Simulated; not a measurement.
# BNCH5, r2SCAN: a self-consistent calculation at fixed positions

Program: an electronic-structure code (development build), plane waves with its own PAW datasets. The system is an isolated atom, molecule or cluster in a periodic box.

## Input

Lengths are in Å, energies in eV and positions fractional. Keys for the starting density, mixing and convergence are left out.

```yaml
crystal:
  lattice:
    - [11.675181, 0.0, 0.0]
    - [0.0, 10.13977, 0.0]
    - [0.0, 0.0, 10.018469]
  atoms:
    - { symbol: B, position: [0.4440201, 0.386676718, 0.566789935], spin: 1.0 }
    - { symbol: "N", position: [0.486445485, 0.461909884, 0.440448958], spin: 0.0 }
    - { symbol: C, position: [0.581127309, 0.546617411, 0.485380905], spin: 0.0 }
    - { symbol: H, position: [0.350261871, 0.392491368, 0.596736222], spin: 0.0 }
    - { symbol: H, position: [0.419874501, 0.52512461, 0.418101198], spin: 0.0 }
    - { symbol: H, position: [0.550103192, 0.613323282, 0.560775963], spin: 0.0 }
    - { symbol: H, position: [0.649738129, 0.488338625, 0.52547824], spin: 0.0 }
    - { symbol: H, position: [0.612975719, 0.602626604, 0.403263778], spin: 0.0 }
kpoints:
  mp_grid: { grid: [1, 1, 1], shift: [0.0, 0.0, 0.0] }
magnetization:
  spin_polarized: true
scf:
  occupations: { method: fermi_dirac, width: 0.0166 }
hamiltonian:
  pseudopotentials: { kind: paw }
  xc: r2scan
basis:
  ecutwfc: 500
```

## Result

- Free energy: -870.9885 eV per cell, -108.8736 eV per atom (its zero depends on the PAW datasets)
- Energy extrapolated to zero smearing: -870.9885 eV per cell
- Valence electrons: 17
- k-points at the start of the run: 1
- Spin: collinear
- Total spin moment of the cell: about 1.0 μB

Electrons near each atom are the smooth valence density's integral over a sphere (radii in Å: B 1.15, N 1.02, C 1.06, H 0.66). The spheres may overlap, only waves up to 11 Å⁻¹ are summed, and the values aren't ionic charges. The spin moments are the program's own, from other spheres that don't overlap.

| Atom | Electrons | Spin moment, μB |
|---|---|---|
| B 1 | 2.99 | 0.10 |
| N 2 | 5.36 | 0.00 |
| C 3 | 4.76 | 0.00 |
| H 4 | 0.84 | 0.03 |
| H 5 | 0.95 | 0.01 |
| H 6 | 0.91 | 0.00 |
| H 7 | 0.90 | 0.00 |
| H 8 | 0.92 | 0.00 |

Long-wave Fourier components of the smooth valence density, as its integral over the cell times exp(-iG·r), in electrons:

| h k l | d, Å | Re | Im |
|---|---|---|---|
| 1 0 0 | 11.675 | -14.6 | 1.00 |
| 0 1 0 | 10.140 | -14.6 | -1.34 |
| 0 0 1 | 10.018 | -15.0 | -0.95 |
| 1 1 0 | 7.656 | 10.4 | 0.10 |
| 1 -1 0 | 7.656 | 14.6 | -2.29 |
| 1 0 1 | 7.603 | 13.6 | -0.03 |
| 1 0 -1 | 7.603 | 12.1 | -2.23 |
| 0 1 1 | 7.127 | 13.8 | 2.25 |
| 0 1 -1 | 7.127 | 12.1 | -0.27 |
| 1 1 1 | 6.083 | -10.4 | -1.36 |
| 1 1 -1 | 6.083 | -8.28 | 1.93 |
| 1 -1 1 | 6.083 | -12.9 | 1.03 |
| 1 -1 -1 | 6.083 | -13.0 | 3.10 |
| 2 0 0 | 5.838 | 8.93 | -1.40 |

This state isn't known to be the ground state.
